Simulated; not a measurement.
# OBa, PBE: a self-consistent calculation at fixed positions

Program: an electronic-structure code (development build), plane waves with its own PAW datasets. The system is an isolated atom, molecule or cluster in a periodic box.

## Input

Lengths are in Å, energies in eV and positions fractional. Keys for the starting density, mixing and convergence are left out.

```yaml
crystal:
  lattice:
    - [10.329763, 0.0, 0.0]
    - [0.0, 8.411329, 0.0]
    - [0.0, 0.0, 5.925733]
  atoms:
    - { symbol: O, position: [0.350667, 0.227797, 0.276009] }
    - { symbol: Ba, position: [0.068295, 0.375431, 0.305846] }
kpoints:
  mp_grid: { grid: [1, 1, 1], shift: [0.0, 0.0, 0.0] }
magnetization:
  spin_polarized: false
scf:
  occupations: { method: fermi_dirac }
  lower_state_search: "off"
hamiltonian:
  pseudopotentials: { kind: paw }
  xc: pbe
basis:
  ecutwfc: 420
```

## Result

- Free energy: -6512.3219 eV per cell, -3256.1610 eV per atom (its zero depends on the PAW datasets)
- Energy extrapolated to zero smearing: -6512.1519 eV per cell
- Valence electrons: 16
- k-points at the start of the run: 1
- Spin: not polarised

Electrons near each atom are the smooth valence density's integral over a sphere (radii in Å: O 0.95, Ba 1.40). The spheres may overlap, only waves up to 11 Å⁻¹ are summed, and the values aren't ionic charges.

| Atom | Electrons |
|---|---|
| O 1 | 5.24 |
| Ba 2 | 7.23 |

Long-wave Fourier components of the smooth valence density, as its integral over the cell times exp(-iG·r), in electrons:

| h k l | d, Å | Re | Im |
|---|---|---|---|
| 1 0 0 | 10.330 | 3.94 | -8.62 |
| 0 1 0 | 8.411 | -4.85 | -11.9 |
| 1 1 0 | 6.522 | -12.3 | 0.27 |
| 1 -1 0 | 6.522 | 1.74 | 2.60 |
| 0 0 1 | 5.926 | -3.25 | -12.1 |
| 2 0 0 | 5.165 | 2.51 | 0.63 |
| 1 0 1 | 5.140 | -8.38 | -0.28 |
| 1 0 -1 | 5.140 | 5.65 | 3.55 |
| 0 1 1 | 4.844 | -8.12 | 5.54 |
| 0 1 -1 | 4.844 | 10.8 | -0.84 |
| 2 1 0 | 4.401 | -0.91 | 2.76 |
| 2 -1 0 | 4.401 | -5.04 | 4.64 |
| 1 1 1 | 4.386 | 3.29 | 9.84 |
| 1 1 -1 | 4.386 | 1.84 | -9.36 |

This state isn't known to be the ground state.
